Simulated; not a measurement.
# NiMn3N, ωPBEh: a self-consistent calculation at fixed positions

Program: an electronic-structure code (development build), plane waves with its own PAW datasets. The cell is strained, with displaced atoms. It was generated, and needn't be a real material.

## Input

Lengths are in Å, energies in eV and positions fractional. Keys for the starting density, mixing and convergence are left out.

```yaml
crystal:
  lattice:
    - [3.888951, 0.024451, -0.046768]
    - [0.024451, 3.895187, 0.023143]
    - [-0.046768, 0.023143, 4.021404]
  atoms:
    - { symbol: Ni, position: [0.982914, 0.001534, 0.986363], spin: 2.0 }
    - { symbol: Mn, position: [0.032817, 0.480013, 0.477042], spin: 4.5 }
    - { symbol: Mn, position: [0.477827, 0.05993, 0.511367], spin: 4.5 }
    - { symbol: Mn, position: [0.502362, 0.523288, 0.991791], spin: 4.5 }
    - { symbol: "N", position: [0.487688, 0.481565, 0.489583] }
kpoints:
  mp_grid: { grid: [3, 3, 3], shift: [0, 0, 0] }
magnetization:
  spin_polarized: true
scf:
  occupations: { method: fermi_dirac, width: 0.0563 }
hamiltonian:
  pseudopotentials: { kind: paw }
  xc: wpbeh
basis:
  ecutwfc: 420
```

## Result

The hybrid ran on the mesh above. Its free energy and density were then corrected to a 5×5×5 mesh, by adding the change that a PBE run showed between the two meshes.

- Free energy: -17917.9528 eV per cell, -3583.5906 eV per atom (its zero depends on the PAW datasets)
- Valence electrons: 68
- k-points at the start of the run: 14
- Spin: collinear
- Total spin moment of the cell: about 3.4 μB

Electrons near each atom are the smooth valence density's integral over a sphere (radii in Å: Ni 1.38, Mn 1.40, N 1.02). The spheres may overlap, only waves up to 11 Å⁻¹ are summed, and the values aren't ionic charges. The spin moments are the program's own, from other spheres that don't overlap.

| Atom | Electrons | Spin moment, μB |
|---|---|---|
| Ni 1 | 17.50 | -0.71 |
| Mn 2 | 15.01 | -3.02 |
| Mn 3 | 15.29 | 2.87 |
| Mn 4 | 14.59 | 3.58 |
| N 5 | 5.48 | -0.03 |

Long-wave Fourier components of the smooth valence density, as the integral over the cell of the density times exp(-iG·r), in electrons:

| h k l | d, Å | Re | Im |
|---|---|---|---|
| 0 0 1 | 4.020 | -0.63 | 0.80 |
| 0 1 0 | 3.895 | -1.20 | -4.76 |
| 1 0 0 | 3.888 | -0.81 | -2.61 |
| 1 0 -1 | 2.829 | 6.89 | 6.53 |
| 0 1 1 | 2.814 | 7.09 | 9.56 |
| 0 1 -1 | 2.781 | 7.05 | 3.69 |
| 1 1 0 | 2.769 | 6.46 | 3.49 |
| 1 0 1 | 2.762 | 6.12 | 3.92 |
| 1 -1 0 | 2.734 | 8.02 | 1.01 |
| 1 1 -1 | 2.290 | 34.0 | -5.32 |
| 1 -1 -1 | 2.288 | 32.0 | 2.13 |
| 1 1 1 | 2.272 | 33.7 | -1.54 |
| 1 -1 1 | 2.235 | 32.5 | 5.78 |
| 0 0 2 | 2.010 | 34.9 | 3.95 |

This state isn't known to be the ground state. The atoms' spin moments are those before the correction to the finer mesh.
